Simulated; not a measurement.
# OH2, a composed functional: a self-consistent calculation at fixed positions

Program: an electronic-structure code (development build), plane waves with its own PAW datasets. The system is an isolated atom, molecule or cluster in a periodic box.

## Input

Lengths are in Å, energies in eV and positions fractional. Keys for the starting density, mixing and convergence are left out.

```yaml
crystal:
  lattice:
    - [11.515218, 0.0, 0.0]
    - [0.0, 12.152439, 0.0]
    - [0.0, 0.0, 12.273628]
  atoms:
    - { symbol: O, position: [0.482114208, 0.527772671, 0.532637005] }
    - { symbol: H, position: [0.51044497, 0.543165791, 0.452323481] }
    - { symbol: H, position: [0.517885792, 0.456834209, 0.547676519] }
kpoints:
  mp_grid: { grid: [1, 1, 1], shift: [0.0, 0.0, 0.0] }
magnetization:
  spin_polarized: false
scf:
  occupations: { method: fermi_dirac, width: 0.0297 }
  lower_state_search: "off"
hamiltonian:
  pseudopotentials: { kind: paw }
  xc: { exchange: r2scan, correlation: pbe }
basis:
  ecutwfc: 500
```

## Result

- Free energy: -600.3550 eV per cell, -200.1183 eV per atom (its zero depends on the PAW datasets)
- Energy extrapolated to zero smearing: -600.3550 eV per cell
- Valence electrons: 8
- k-points at the start of the run: 1
- Spin: not polarised

Electrons near each atom are the smooth valence density's integral over a sphere (radii in Å: O 0.95, H 0.66). The spheres may overlap, only waves up to 11 Å⁻¹ are summed, and the values aren't ionic charges.

| Atom | Electrons |
|---|---|
| O 1 | 5.91 |
| H 2 | 0.86 |
| H 3 | 1.05 |

Long-wave Fourier components of the smooth valence density, as its integral over the cell times exp(-iG·r), in electrons:

| h k l | d, Å | Re | Im |
|---|---|---|---|
| 0 0 1 | 12.274 | -7.63 | 1.31 |
| 0 1 0 | 12.152 | -7.67 | 1.12 |
| 1 0 0 | 11.515 | -7.73 | -0.60 |
| 0 1 1 | 8.636 | 7.17 | -2.34 |
| 0 1 -1 | 8.636 | 7.46 | 0.19 |
| 1 0 1 | 8.398 | 7.50 | -0.69 |
| 1 0 -1 | 8.398 | 7.25 | 1.85 |
| 1 1 0 | 8.359 | 7.52 | -0.50 |
| 1 -1 0 | 8.359 | 7.30 | 1.67 |
| 1 1 1 | 6.909 | -7.16 | 1.73 |
| 1 1 -1 | 6.909 | -7.20 | -0.77 |
| 1 -1 1 | 6.909 | -7.22 | -0.41 |
| 1 -1 -1 | 6.909 | -6.70 | -2.79 |
| 0 0 2 | 6.137 | 6.60 | -2.40 |

This state isn't known to be the ground state.
